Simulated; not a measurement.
# F6MoNa, a composed functional: a self-consistent calculation at fixed positions

Program: an electronic-structure code (development build), plane waves with its own PAW datasets. The cell is strained, with displaced atoms. It was generated, and needn't be a real material.

## Input

Lengths are in Å, energies in eV and positions fractional. Keys for the starting density, mixing and convergence are left out.

```yaml
crystal:
  lattice:
    - [-0.045741, 4.088906, 4.084527]
    - [4.087081, 0.018107, 4.020678]
    - [4.112201, 4.050177, -0.007012]
  atoms:
    - { symbol: F, position: [0.789309, 0.243549, 0.178853] }
    - { symbol: F, position: [0.188812, 0.807255, 0.205063] }
    - { symbol: F, position: [0.209429, 0.773002, 0.829402] }
    - { symbol: F, position: [0.793757, 0.217366, 0.774779] }
    - { symbol: F, position: [0.228019, 0.20097, 0.804064] }
    - { symbol: F, position: [0.803766, 0.767573, 0.232158] }
    - { symbol: Mo, position: [0.981221, 0.015157, 0.994273] }
    - { symbol: Na, position: [0.495744, 0.489187, 0.53005] }
kpoints:
  mp_grid: { grid: [2, 2, 2], shift: [0, 0, 0] }
magnetization:
  spin_polarized: false
scf:
  occupations: { method: fermi_dirac }
hamiltonian:
  pseudopotentials: { kind: paw }
  xc:
    exchange: pbe
    correlation: pbe
    exx: { coeff: 0.32, omega: 0.257 }
basis:
  ecutwfc: 420
```

## Result

The hybrid ran on the mesh above. Its free energy and density were then corrected to a 4×4×4 mesh, by adding the change that a PBE run showed between the two meshes.

- Free energy: -11293.4884 eV per cell, -1411.6860 eV per atom (its zero depends on the PAW datasets)
- Valence electrons: 65
- k-points at the start of the run: 8
- Spin: not polarised

Electrons near each atom are the smooth valence density's integral over a sphere (radii in Å: F 0.96, Mo 1.40, Na 1.40). The spheres may overlap, only waves up to 11 Å⁻¹ are summed, and the values aren't ionic charges.

| Atom | Electrons |
|---|---|
| F 1 | 6.94 |
| F 2 | 6.96 |
| F 3 | 6.96 |
| F 4 | 6.99 |
| F 5 | 6.90 |
| F 6 | 6.91 |
| Mo 7 | 16.82 |
| Na 8 | 8.27 |

Long-wave Fourier components of the smooth valence density, as the integral over the cell of the density times exp(-iG·r), in electrons:

| h k l | d, Å | Re | Im |
|---|---|---|---|
| 1 0 0 | 4.768 | 13.0 | 0.86 |
| 0 0 1 | 4.707 | 14.2 | 1.45 |
| 1 1 1 | 4.697 | 12.8 | 0.75 |
| 0 1 0 | 4.669 | 9.94 | -1.51 |
| 0 1 1 | 4.122 | 31.1 | -0.98 |
| 1 0 1 | 4.060 | 30.4 | -3.94 |
| 1 1 0 | 4.055 | 30.0 | 0.04 |
| 1 0 -1 | 2.916 | 6.54 | 1.54 |
| 1 -1 0 | 2.900 | 5.37 | -2.62 |
| 2 1 1 | 2.889 | 6.04 | 1.30 |
| 1 1 2 | 2.886 | 6.88 | -3.83 |
| 1 2 1 | 2.866 | 4.80 | 0.57 |
| 0 1 -1 | 2.849 | 4.50 | -0.27 |
| 1 -1 -1 | 2.497 | -0.99 | -0.37 |

This state isn't known to be the ground state.
